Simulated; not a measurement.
# AlS8Mo4, PBE: a self-consistent calculation at fixed positions

Program: an electronic-structure code (development build), plane waves with its own PAW datasets. The cell is strained, with displaced atoms. It was generated, and needn't be a real material.

## Input

Lengths are in Å, energies in eV and positions fractional. Keys for the starting density, mixing and convergence are left out.

```yaml
crystal:
  lattice:
    - [-0.076694, 5.010967, 4.941198]
    - [4.906489, 0.137524, 4.72698]
    - [4.909606, 4.799866, 0.134406]
  atoms:
    - { symbol: Al, position: [0.004726, 0.997072, 0.999382] }
    - { symbol: S, position: [0.628132, 0.635852, 0.639916] }
    - { symbol: S, position: [0.103712, 0.626623, 0.633853] }
    - { symbol: S, position: [0.631677, 0.638558, 0.089481] }
    - { symbol: S, position: [0.627234, 0.096269, 0.639782] }
    - { symbol: S, position: [0.128521, 0.136901, 0.13589] }
    - { symbol: S, position: [0.600746, 0.131263, 0.13009] }
    - { symbol: S, position: [0.136077, 0.125449, 0.604274] }
    - { symbol: S, position: [0.135998, 0.594469, 0.129595] }
    - { symbol: Mo, position: [0.393758, 0.40211, 0.388386] }
    - { symbol: Mo, position: [0.81918, 0.387657, 0.395199] }
    - { symbol: Mo, position: [0.404274, 0.394108, 0.803414] }
    - { symbol: Mo, position: [0.393296, 0.807477, 0.405052] }
kpoints:
  mp_grid: { grid: [3, 4, 4], shift: [0.5, 0.5, 0.5] }
magnetization:
  spin_polarized: false
scf:
  occupations: { method: fermi_dirac }
  lower_state_search: "off"
hamiltonian:
  pseudopotentials: { kind: paw }
  xc: pbe
basis:
  ecutwfc: 420
```

## Result

- Free energy: -27588.6083 eV per cell, -2122.2006 eV per atom (its zero depends on the PAW datasets)
- Energy extrapolated to zero smearing: -27588.5195 eV per cell
- Valence electrons: 107
- k-points at the start of the run: 24
- Spin: not polarised

Electrons near each atom are the smooth valence density's integral over a sphere (radii in Å: Al 1.40, S 1.32, Mo 1.40). The spheres may overlap, only waves up to 11 Å⁻¹ are summed, and the values aren't ionic charges.

| Atom | Electrons |
|---|---|
| Al 1 | 2.59 |
| S 2 | 5.57 |
| S 3 | 5.60 |
| S 4 | 5.54 |
| S 5 | 5.61 |
| S 6 | 5.49 |
| S 7 | 5.47 |
| S 8 | 5.53 |
| S 9 | 5.53 |
| Mo 10 | 12.91 |
| Mo 11 | 12.82 |
| Mo 12 | 13.03 |
| Mo 13 | 12.95 |

Long-wave Fourier components of the smooth valence density, as its integral over the cell times exp(-iG·r), in electrons:

| h k l | d, Å | Re | Im |
|---|---|---|---|
| 1 0 0 | 5.793 | -21.6 | -10.9 |
| 1 1 1 | 5.675 | -21.3 | 10.3 |
| 0 0 1 | 5.460 | -21.2 | -9.23 |
| 0 1 0 | 5.455 | -21.2 | -10.2 |
| 0 1 1 | 4.946 | 8.58 | 0.30 |
| 1 0 1 | 4.827 | 8.63 | -0.13 |
| 1 1 0 | 4.757 | 10.1 | -0.10 |
| 2 1 1 | 3.518 | 3.17 | -0.10 |
| 1 -1 0 | 3.479 | 3.04 | 1.33 |
| 1 0 -1 | 3.455 | 3.69 | 2.28 |
| 1 1 2 | 3.430 | 3.52 | -1.13 |
| 1 2 1 | 3.402 | 3.61 | 1.16 |
| 0 1 -1 | 3.272 | 3.84 | -0.61 |
| 1 -1 -1 | 3.011 | 6.95 | -11.5 |

This state isn't known to be the ground state.
